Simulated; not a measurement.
# La4I2Br2, PBE: a self-consistent calculation at fixed positions

Program: an electronic-structure code (development build), plane waves with its own PAW datasets. The cell is a known structure type with other elements put in, then strained and with its atoms displaced. It was generated, and needn't be a real material.

## Input

Lengths are in Å, energies in eV and positions fractional. Keys for the starting density, mixing and convergence are left out.

```yaml
crystal:
  lattice:
    - [7.793056, 0.086326, -0.118028]
    - [0.052941, 4.698526, 0.126723]
    - [-0.121995, 0.213658, 7.816242]
  atoms:
    - { symbol: La, position: [0.541665, 0.965584, 0.755938] }
    - { symbol: La, position: [0.003077, 0.50042, 0.775793] }
    - { symbol: La, position: [0.556177, 0.994776, 0.26348] }
    - { symbol: La, position: [0.996069, 0.504753, 0.223321] }
    - { symbol: I, position: [0.18693, 0.986098, 0.509517] }
    - { symbol: I, position: [0.344211, 0.501594, 0.980506] }
    - { symbol: Br, position: [0.690012, 0.497053, 0.506634] }
    - { symbol: Br, position: [0.851653, 0.969515, 0.016727] }
kpoints:
  mp_grid: { grid: [3, 4, 3], shift: [0.5, 0.0, 0.5] }
magnetization:
  spin_polarized: false
scf:
  occupations: { method: fermi_dirac }
  lower_state_search: "off"
hamiltonian:
  pseudopotentials: { kind: paw }
  xc: pbe
basis:
  ecutwfc: 420
```

## Result

- Free energy: -45599.8416 eV per cell, -5699.9802 eV per atom (its zero depends on the PAW datasets)
- Energy extrapolated to zero smearing: -45599.6614 eV per cell
- Valence electrons: 92
- k-points at the start of the run: 19
- Spin: not polarised

Electrons near each atom are the smooth valence density's integral over a sphere (radii in Å: La 1.40, I 1.40, Br 1.40). The spheres may overlap, only waves up to 11 Å⁻¹ are summed, and the values aren't ionic charges.

| Atom | Electrons |
|---|---|
| La 1 | 8.25 |
| La 2 | 8.28 |
| La 3 | 8.24 |
| La 4 | 8.29 |
| I 5 | 15.10 |
| I 6 | 15.15 |
| Br 7 | 6.11 |
| Br 8 | 6.19 |

Long-wave Fourier components of the smooth valence density, as its integral over the cell times exp(-iG·r), in electrons:

| h k l | d, Å | Re | Im |
|---|---|---|---|
| 0 0 1 | 7.805 | 2.51 | 2.48 |
| 1 0 0 | 7.789 | -0.37 | -10.9 |
| 1 0 -1 | 5.603 | -8.87 | 1.86 |
| 1 0 1 | 5.428 | -1.84 | -0.73 |
| 0 1 0 | 4.692 | -0.37 | 4.14 |
| 0 1 1 | 4.122 | -19.8 | -1.53 |
| 1 1 0 | 4.062 | -7.58 | 1.47 |
| 1 -1 0 | 3.978 | -7.47 | 2.14 |
| 0 1 -1 | 3.928 | -17.6 | 1.46 |
| 0 0 2 | 3.902 | 9.96 | 1.64 |
| 2 0 0 | 3.894 | 3.50 | -2.87 |
| 1 1 1 | 3.650 | 1.02 | 27.4 |
| 1 -1 -1 | 3.638 | 3.65 | 25.8 |
| 1 1 -1 | 3.558 | -1.50 | 25.4 |

This state isn't known to be the ground state.
